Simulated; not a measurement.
# Pt4Zn2Cd2Rh2P2S2, a composed functional: a self-consistent calculation at fixed positions

Program: an electronic-structure code (development build), plane waves with its own PAW datasets. The cell is a stack of two films. It was generated, and needn't be a real material.

## Input

Lengths are in Å, energies in eV and positions fractional. Keys for the starting density, mixing and convergence are left out.

```yaml
crystal:
  lattice:
    - [3.185319, -0.001608, 0.000193]
    - [0.853039, 6.827938, 0.012639]
    - [0.000631, 0.01909, 10.357084]
  atoms:
    - { symbol: Pt, position: [0.300265, 0.782686, 0.075273] }
    - { symbol: Pt, position: [0.255371, 0.802286, 0.353939] }
    - { symbol: Pt, position: [0.277002, 0.335896, 0.073192] }
    - { symbol: Pt, position: [0.235784, 0.338953, 0.333227] }
    - { symbol: Zn, position: [0.720269, 0.572208, 0.216953] }
    - { symbol: Zn, position: [0.769999, 0.550702, 0.486131] }
    - { symbol: Cd, position: [0.711887, 0.074804, 0.208855] }
    - { symbol: Cd, position: [0.717903, 0.069236, 0.503624] }
    - { symbol: Rh, position: [0.571246, 0.535648, 0.844947] }
    - { symbol: Rh, position: [0.821153, 0.095372, 0.715875] }
    - { symbol: P, position: [0.125988, 0.39923, 0.682981] }
    - { symbol: P, position: [0.275639, 0.246518, 0.889202] }
    - { symbol: S, position: [0.423148, 0.834824, 0.678317] }
    - { symbol: S, position: [0.929954, 0.817456, 0.908423] }
kpoints:
  mp_grid: { grid: [6, 3, 2], shift: [0.0, 0.0, 0.0] }
magnetization:
  spin_polarized: false
scf:
  occupations: { method: fermi_dirac, width: 0.0225 }
  lower_state_search: "off"
hamiltonian:
  pseudopotentials: { kind: paw }
  xc: { exchange: r2scan, correlation: pbesol }
basis:
  ecutwfc: 500
```

## Result

- Free energy: -89602.9368 eV per cell, -6400.2098 eV per atom (its zero depends on the PAW datasets)
- Energy extrapolated to zero smearing: -89602.9322 eV per cell
- Valence electrons: 192
- k-points at the start of the run: 20
- Spin: not polarised

Electrons near each atom are the smooth valence density's integral over a sphere (radii in Å: Pt 1.40, Zn 1.40, Cd 1.40, Rh 1.40, P 1.39, S 1.32). The spheres may overlap, only waves up to 11 Å⁻¹ are summed, and the values aren't ionic charges.

| Atom | Electrons |
|---|---|
| Pt 1 | 17.29 |
| Pt 2 | 17.02 |
| Pt 3 | 17.41 |
| Pt 4 | 17.17 |
| Zn 5 | 11.76 |
| Zn 6 | 11.27 |
| Cd 7 | 18.96 |
| Cd 8 | 19.07 |
| Rh 9 | 16.37 |
| Rh 10 | 16.63 |
| P 11 | 4.69 |
| P 12 | 5.45 |
| S 13 | 5.38 |
| S 14 | 5.68 |

Long-wave Fourier components of the smooth valence density, as its integral over the cell times exp(-iG·r), in electrons:

| h k l | d, Å | Re | Im |
|---|---|---|---|
| 0 0 1 | 10.357 | -2.19 | -29.9 |
| 0 1 0 | 6.828 | 3.30 | -6.89 |
| 0 1 1 | 5.710 | -13.5 | 6.95 |
| 0 1 -1 | 5.691 | -18.3 | 4.48 |
| 0 0 2 | 5.178 | -11.7 | 0.50 |
| 0 1 2 | 4.133 | -11.8 | -11.8 |
| 0 1 -2 | 4.119 | 5.17 | 26.6 |
| 0 0 3 | 3.452 | -11.8 | -15.5 |
| 0 2 0 | 3.414 | 8.80 | -10.5 |
| 0 2 1 | 3.246 | -4.38 | 29.6 |
| 0 2 -1 | 3.239 | -29.6 | -0.10 |
| 1 0 0 | 3.161 | -15.6 | 10.9 |
| 0 1 3 | 3.086 | 5.42 | 0.30 |
| 0 1 -3 | 3.076 | 1.82 | 1.85 |

This state isn't known to be the ground state.
